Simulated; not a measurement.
# Pb2Au2, a composed functional: a self-consistent calculation at fixed positions

Program: an electronic-structure code (development build), plane waves with its own PAW datasets. The cell is a known structure type with other elements put in, then strained and with its atoms displaced. It was generated, and needn't be a real material.

## Input

Lengths are in Å, energies in eV and positions fractional. Keys for the starting density, mixing and convergence are left out.

```yaml
crystal:
  lattice:
    - [4.170281, -0.127473, 0.030953]
    - [-2.195535, 3.619743, -0.063194]
    - [0.043147, -0.076805, 6.321132]
  atoms:
    - { symbol: Pb, position: [0.346961, 0.667536, 0.263213] }
    - { symbol: Pb, position: [0.607207, 0.328409, 0.741765] }
    - { symbol: Au, position: [0.89578, 0.001185, 0.008302] }
    - { symbol: Au, position: [0.014473, 0.023511, 0.517362] }
kpoints:
  mp_grid: { grid: [5, 5, 3], shift: [0.5, 0.5, 0.0] }
magnetization:
  spin_polarized: false
scf:
  occupations: { method: fermi_dirac }
  lower_state_search: "off"
hamiltonian:
  pseudopotentials: { kind: paw }
  xc: { exchange: r2scan, correlation: pbesol }
basis:
  ecutwfc: 500
```

## Result

- Free energy: -50225.1876 eV per cell, -12556.2969 eV per atom (its zero depends on the PAW datasets)
- Energy extrapolated to zero smearing: -50225.1629 eV per cell
- Valence electrons: 66
- k-points at the start of the run: 38
- Spin: not polarised

Electrons near each atom are the smooth valence density's integral over a sphere (radii in Å: Pb 1.40, Au 1.40). The spheres may overlap, only waves up to 11 Å⁻¹ are summed, and the values aren't ionic charges.

| Atom | Electrons |
|---|---|
| Pb 1 | 12.16 |
| Pb 2 | 12.15 |
| Au 3 | 18.00 |
| Au 4 | 18.06 |

Long-wave Fourier components of the smooth valence density, as its integral over the cell times exp(-iG·r), in electrons:

| h k l | d, Å | Re | Im |
|---|---|---|---|
| 0 0 1 | 6.319 | -1.51 | 0.98 |
| 1 -1 0 | 3.692 | 19.0 | 8.49 |
| 0 1 0 | 3.550 | 18.1 | -2.17 |
| 1 0 0 | 3.499 | 12.0 | 5.17 |
| 1 -1 1 | 3.222 | 13.2 | 9.63 |
| 0 0 2 | 3.160 | 8.66 | -3.47 |
| 1 -1 -1 | 3.154 | -17.3 | 3.89 |
| 0 1 -1 | 3.129 | -13.1 | 0.66 |
| 1 0 -1 | 3.063 | 8.80 | 9.51 |
| 0 1 1 | 3.063 | 14.2 | 2.28 |
| 1 0 1 | 3.060 | -12.2 | 7.87 |
| 1 -1 2 | 2.430 | 19.3 | 3.64 |
| 0 1 -2 | 2.390 | 25.1 | 1.88 |
| 1 -1 -2 | 2.372 | 20.1 | 9.62 |

This state isn't known to be the ground state.
